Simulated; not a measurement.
# Sb4Si2P4, a composed functional: a self-consistent calculation at fixed positions

Program: an electronic-structure code (development build), plane waves with its own PAW datasets. The cell is a known structure type with other elements put in, at an estimated volume. It was generated, and needn't be a real material.

## Input

Lengths are in Å, energies in eV and positions fractional. Keys for the starting density, mixing and convergence are left out.

```yaml
crystal:
  lattice:
    - [0.0, 0.0, 5.581312]
    - [6.362749, -3.360858, 2.790656]
    - [6.362749, 3.360858, -2.790656]
  atoms:
    - { symbol: Sb, position: [0.3364, 0.0147, 0.6875] }
    - { symbol: Sb, position: [0.6636, 0.9853, 0.3125] }
    - { symbol: Sb, position: [0.1636, 0.6875, 0.0147] }
    - { symbol: Sb, position: [0.8364, 0.3125, 0.9853] }
    - { symbol: Si, position: [0.25, 0.5, 0.5] }
    - { symbol: Si, position: [0.75, 0.5, 0.5] }
    - { symbol: P, position: [0.348, 0.7393, 0.4353] }
    - { symbol: P, position: [0.652, 0.2607, 0.5647] }
    - { symbol: P, position: [0.152, 0.4353, 0.7393] }
    - { symbol: P, position: [0.848, 0.5647, 0.2607] }
kpoints:
  mp_grid: { grid: [4, 3, 3], shift: [0.0, 0.0, 0.0] }
magnetization:
  spin_polarized: false
scf:
  occupations: { method: tetrahedron }
  lower_state_search: "off"
hamiltonian:
  pseudopotentials: { kind: paw }
  xc:
    exchange: { pbe: { weight: 1.0, kappa: 0.606, mu: 0.191 } }
    correlation: pbe
basis:
  ecutwfc: 420
```

## Result

- Free energy: -30069.6952 eV per cell, -3006.9695 eV per atom (its zero depends on the PAW datasets)
- Valence electrons: 88
- k-points at the start of the run: 14
- Spin: not polarised

Electrons near each atom are the smooth valence density's integral over a sphere (radii in Å: Sb 1.40, Si 1.40, P 1.39). The spheres may overlap, only waves up to 11 Å⁻¹ are summed, and the values aren't ionic charges.

| Atom | Electrons |
|---|---|
| Sb 1 | 12.78 |
| Sb 2 | 12.78 |
| Sb 3 | 12.78 |
| Sb 4 | 12.78 |
| Si 5 | 4.75 |
| Si 6 | 4.75 |
| P 7 | 4.88 |
| P 8 | 4.88 |
| P 9 | 4.88 |
| P 10 | 4.88 |

Long-wave Fourier components of the smooth valence density, as its integral over the cell times exp(-iG·r), in electrons:

| h k l | d, Å | Re | Im |
|---|---|---|---|
| 0 1 1 | 6.363 | -2.02 | 0.00 |
| 0 0 1 | 5.944 | 2.19 | 0.00 |
| 0 1 0 | 5.944 | 2.19 | 0.00 |
| 0 1 2 | 3.587 | -22.5 | 0.00 |
| 0 2 1 | 3.587 | -22.5 | 0.00 |
| 1 0 -2 | 3.559 | 25.6 | 0.00 |
| 1 1 1 | 3.559 | 25.6 | 0.00 |
| 1 2 0 | 3.559 | -25.6 | 0.00 |
| 1 -1 -1 | 3.559 | -25.6 | 0.00 |
| 0 1 -1 | 3.361 | -17.6 | 0.00 |
| 0 2 2 | 3.181 | -32.3 | 0.00 |
| 0 0 2 | 2.972 | 5.93 | 0.00 |
| 0 2 0 | 2.972 | 5.93 | 0.00 |
| 1 0 1 | 2.808 | 26.6 | 0.00 |

This state isn't known to be the ground state.
